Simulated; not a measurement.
# As4Pa2, PBE: a self-consistent calculation at fixed positions

Program: an electronic-structure code (development build), plane waves with its own PAW datasets. The cell is disordered. It was generated, and needn't be a real material.

## Input

Lengths are in Å, energies in eV and positions fractional. Keys for the starting density, mixing and convergence are left out.

```yaml
crystal:
  lattice:
    - [4.212865, -0.442671, -0.719035]
    - [-0.201348, 5.804414, 0.03441]
    - [-0.047959, 0.769142, 5.512767]
  atoms:
    - { symbol: As, position: [0.633976, 0.578971, 0.171063] }
    - { symbol: As, position: [0.604343, 0.649375, 0.639734] }
    - { symbol: As, position: [0.049493, 0.492268, 0.525891] }
    - { symbol: As, position: [0.147509, 0.805973, 0.804722] }
    - { symbol: Pa, position: [0.303203, 0.037394, 0.332174] }
    - { symbol: Pa, position: [0.725486, 0.160766, 0.867245] }
kpoints:
  mp_grid: { grid: [4, 3, 4], shift: [0.0, 0.5, 0.5] }
magnetization:
  spin_polarized: false
scf:
  occupations: { method: fermi_dirac }
  lower_state_search: "off"
hamiltonian:
  pseudopotentials: { kind: paw }
  xc: pbe
basis:
  ecutwfc: 420
```

## Result

- Free energy: -46718.6536 eV per cell, -7786.4423 eV per atom (its zero depends on the PAW datasets)
- Energy extrapolated to zero smearing: -46718.4695 eV per cell
- Valence electrons: 86
- k-points at the start of the run: 24
- Spin: not polarised

Electrons near each atom are the smooth valence density's integral over a sphere (radii in Å: As 1.40, Pa 1.40). The spheres may overlap, only waves up to 11 Å⁻¹ are summed, and the values aren't ionic charges.

| Atom | Electrons |
|---|---|
| As 1 | 14.00 |
| As 2 | 14.45 |
| As 3 | 14.40 |
| As 4 | 14.35 |
| Pa 5 | 9.72 |
| Pa 6 | 9.77 |

Long-wave Fourier components of the smooth valence density, as its integral over the cell times exp(-iG·r), in electrons:

| h k l | d, Å | Re | Im |
|---|---|---|---|
| 0 1 0 | 5.710 | -13.6 | 18.3 |
| 0 0 1 | 5.426 | -8.91 | 11.8 |
| 0 1 1 | 4.196 | 2.03 | 0.01 |
| 1 0 0 | 4.192 | -2.49 | 3.30 |
| 0 1 -1 | 3.714 | 20.7 | -4.64 |
| 1 0 -1 | 3.633 | -7.12 | -1.84 |
| 1 -1 0 | 3.579 | -1.62 | -9.78 |
| 1 -1 -1 | 3.351 | 7.11 | 5.22 |
| 1 1 0 | 3.209 | 3.25 | -15.9 |
| 1 0 1 | 3.072 | -2.59 | 13.3 |
| 0 2 0 | 2.855 | 6.74 | -16.0 |
| 1 1 -1 | 2.842 | 25.8 | -5.58 |
| 1 -1 1 | 2.722 | 1.09 | -15.6 |
| 0 0 2 | 2.713 | -7.49 | -7.18 |

This state isn't known to be the ground state.
